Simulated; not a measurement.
# C6H6Sc2, PBE: a self-consistent calculation at fixed positions

Program: an electronic-structure code (development build), plane waves with its own PAW datasets. The cell is a known structure type with other elements put in, at an estimated volume. It was generated, and needn't be a real material.

## Input

Lengths are in Å, energies in eV and positions fractional. Keys for the starting density, mixing and convergence are left out.

```yaml
crystal:
  lattice:
    - [5.885108, 0.0, 0.0]
    - [-2.942554, 5.096658, 0.0]
    - [0.0, 0.0, 3.331229]
  atoms:
    - { symbol: C, position: [0.3958, 0.3116, 0.25] }
    - { symbol: C, position: [0.0842, 0.3958, 0.75] }
    - { symbol: C, position: [0.6884, 0.0842, 0.25] }
    - { symbol: C, position: [0.6042, 0.6884, 0.75] }
    - { symbol: C, position: [0.9158, 0.6042, 0.25] }
    - { symbol: C, position: [0.3116, 0.9158, 0.75] }
    - { symbol: H, position: [0.258456, 0.143656, 0.25] }
    - { symbol: H, position: [0.1148, 0.258456, 0.75] }
    - { symbol: H, position: [0.856344, 0.1148, 0.25] }
    - { symbol: H, position: [0.741544, 0.856344, 0.75] }
    - { symbol: H, position: [0.8852, 0.741544, 0.25] }
    - { symbol: H, position: [0.143656, 0.8852, 0.75] }
    - { symbol: Sc, position: [0.33333, 0.66667, 0.25] }
    - { symbol: Sc, position: [0.66666, 0.33333, 0.75] }
kpoints:
  mp_grid: { grid: [4, 4, 5], shift: [0.0, 0.0, 0.0] }
magnetization:
  spin_polarized: false
scf:
  occupations: { method: fermi_dirac }
  lower_state_search: "off"
hamiltonian:
  pseudopotentials: { kind: paw }
  xc: pbe
basis:
  ecutwfc: 420
```

## Result

- Free energy: -5848.7225 eV per cell, -417.7659 eV per atom (its zero depends on the PAW datasets)
- Energy extrapolated to zero smearing: -5848.5997 eV per cell
- Valence electrons: 52
- k-points at the start of the run: 12
- Spin: not polarised

Electrons near each atom are the smooth valence density's integral over a sphere (radii in Å: C 1.06, H 0.66, Sc 1.40). The spheres may overlap, only waves up to 11 Å⁻¹ are summed, and the values aren't ionic charges.

| Atom | Electrons |
|---|---|
| C 1 | 3.93 |
| C 2 | 3.93 |
| C 3 | 3.93 |
| C 4 | 3.93 |
| C 5 | 3.93 |
| C 6 | 3.93 |
| H 7 | 1.14 |
| H 8 | 1.14 |
| H 9 | 1.14 |
| H 10 | 1.14 |
| H 11 | 1.14 |
| H 12 | 1.14 |
| Sc 13 | 10.25 |
| Sc 14 | 10.25 |

Long-wave Fourier components of the smooth valence density, as its integral over the cell times exp(-iG·r), in electrons:

| h k l | d, Å | Re | Im |
|---|---|---|---|
| 1 0 0 | 5.097 | -8.72 | 0.00 |
| 1 -1 0 | 5.097 | -8.72 | 0.00 |
| 0 1 0 | 5.097 | -8.72 | 0.00 |
| 2 -1 0 | 2.943 | 6.74 | 0.00 |
| 1 1 0 | 2.943 | 6.74 | 0.00 |
| 1 -2 0 | 2.943 | 6.74 | 0.00 |
| 0 1 1 | 2.788 | 6.20 | 0.00 |
| 0 1 -1 | 2.788 | -6.20 | 0.00 |
| 1 0 1 | 2.788 | -6.20 | 0.00 |
| 1 0 -1 | 2.788 | 6.20 | 0.00 |
| 1 -1 1 | 2.788 | 6.20 | 0.00 |
| 1 -1 -1 | 2.788 | -6.20 | 0.00 |
| 2 0 0 | 2.548 | -6.53 | 0.00 |
| 2 -2 0 | 2.548 | -6.53 | 0.00 |

This state isn't known to be the ground state.
